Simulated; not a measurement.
# Cd2YP2, PBE: a self-consistent calculation at fixed positions

Program: an electronic-structure code (development build), plane waves with its own PAW datasets. The cell is a known structure type with other elements put in, then strained and with its atoms displaced. It was generated, and needn't be a real material.

## Input

Lengths are in Å, energies in eV and positions fractional. Keys for the starting density, mixing and convergence are left out.

```yaml
crystal:
  lattice:
    - [2.176313, 3.759052, 0.019361]
    - [-2.162952, 3.751338, 0.014374]
    - [0.008198, 0.032018, 7.145792]
  atoms:
    - { symbol: Cd, position: [0.31809, 0.378749, 0.64644] }
    - { symbol: Cd, position: [0.658973, 0.636558, 0.356182] }
    - { symbol: "Y", position: [0.982638, 0.973784, 0.974871] }
    - { symbol: P, position: [0.343579, 0.338752, 0.24946] }
    - { symbol: P, position: [0.650719, 0.682659, 0.783359] }
kpoints:
  mp_grid: { grid: [5, 5, 3], shift: [0.5, 0.5, 0.5] }
magnetization:
  spin_polarized: false
scf:
  occupations: { method: fermi_dirac, width: 0.0151 }
  lower_state_search: "off"
hamiltonian:
  pseudopotentials: { kind: paw }
  xc: pbe
basis:
  ecutwfc: 420
```

## Result

- Free energy: -21871.0049 eV per cell, -4374.2010 eV per atom (its zero depends on the PAW datasets)
- Energy extrapolated to zero smearing: -21871.0027 eV per cell
- Valence electrons: 61
- k-points at the start of the run: 38
- Spin: not polarised

Electrons near each atom are the smooth valence density's integral over a sphere (radii in Å: Cd 1.40, Y 1.40, P 1.39). The spheres may overlap, only waves up to 11 Å⁻¹ are summed, and the values aren't ionic charges.

| Atom | Electrons |
|---|---|
| Cd 1 | 18.75 |
| Cd 2 | 18.78 |
| Y 3 | 8.83 |
| P 4 | 4.47 |
| P 5 | 4.54 |

Long-wave Fourier components of the smooth valence density, as its integral over the cell times exp(-iG·r), in electrons:

| h k l | d, Å | Re | Im |
|---|---|---|---|
| 0 0 1 | 7.146 | -12.4 | 1.57 |
| 1 0 0 | 3.763 | -11.2 | -0.39 |
| 1 1 0 | 3.755 | -5.51 | 1.69 |
| 0 1 0 | 3.751 | -17.1 | 2.28 |
| 0 0 2 | 3.573 | -6.27 | 3.14 |
| 1 0 1 | 3.338 | 30.0 | 3.71 |
| 1 1 1 | 3.336 | -7.32 | 1.64 |
| 0 1 1 | 3.325 | 29.9 | 0.98 |
| 1 0 -1 | 3.321 | -2.36 | -0.82 |
| 0 1 -1 | 3.318 | 5.11 | 0.34 |
| 1 1 -1 | 3.312 | 28.4 | 1.35 |
| 1 1 2 | 2.600 | 29.3 | 2.20 |
| 1 0 2 | 2.599 | -12.7 | 0.66 |
| 0 1 2 | 2.590 | -8.23 | 2.66 |

This state isn't known to be the ground state.
